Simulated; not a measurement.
# MgSe, LDA: a self-consistent calculation at fixed positions

Program: an electronic-structure code (development build), plane waves with its own PAW datasets. The cell matches entry 9008673 of the Crystallography Open Database, at 1.020 times its volume per atom.

## Input

Lengths are in Å, energies in eV and positions fractional. Keys for the starting density, mixing and convergence are left out.

```yaml
crystal:
  lattice:
    - [0.0, 2.74307269, 2.74307269]
    - [2.74307269, 0.0, 2.74307269]
    - [2.74307269, 2.74307269, 0.0]
  atoms:
    - { symbol: Mg, position: [0.0, 0.0, 0.0] }
    - { symbol: Se, position: [0.5, 0.5, 0.5] }
kpoints:
  mp_grid: { grid: [6, 6, 6], shift: [0.0, 0.0, 0.0] }
magnetization:
  spin_polarized: false
scf:
  occupations: { method: fermi_dirac }
  lower_state_search: "off"
hamiltonian:
  pseudopotentials: { kind: paw }
  xc: lda
basis:
  ecutwfc: 420
```

## Result

- Free energy: -7287.4200 eV per cell, -3643.7100 eV per atom (its zero depends on the PAW datasets)
- Energy extrapolated to zero smearing: -7287.4200 eV per cell
- Valence electrons: 26
- k-points at the start of the run: 16
- Spin: not polarised

Electrons near each atom are the smooth valence density's integral over a sphere (radii in Å: Mg 1.40, Se 1.40). The spheres may overlap, only waves up to 11 Å⁻¹ are summed, and the values aren't ionic charges.

| Atom | Electrons |
|---|---|
| Mg 1 | 8.88 |
| Se 2 | 15.16 |

Long-wave Fourier components of the smooth valence density, as its integral over the cell times exp(-iG·r), in electrons:

| h k l | d, Å | Re | Im |
|---|---|---|---|
| 0 0 1 | 3.167 | -4.13 | 0.00 |
| 0 1 0 | 3.167 | -4.13 | 0.00 |
| 1 0 0 | 3.167 | -4.13 | 0.00 |
| 1 1 1 | 3.167 | -4.13 | 0.00 |
| 0 1 1 | 2.743 | 17.0 | 0.00 |
| 1 0 1 | 2.743 | 17.0 | 0.00 |
| 1 1 0 | 2.743 | 17.0 | 0.00 |
| 0 1 -1 | 1.940 | 13.2 | 0.00 |
| 1 0 -1 | 1.940 | 13.2 | 0.00 |
| 1 1 2 | 1.940 | 13.2 | 0.00 |
| 1 -1 0 | 1.940 | 13.2 | 0.00 |
| 1 2 1 | 1.940 | 13.2 | 0.00 |
| 2 1 1 | 1.940 | 13.2 | 0.00 |
| 0 1 2 | 1.654 | -1.27 | 0.00 |

This state isn't known to be the ground state.
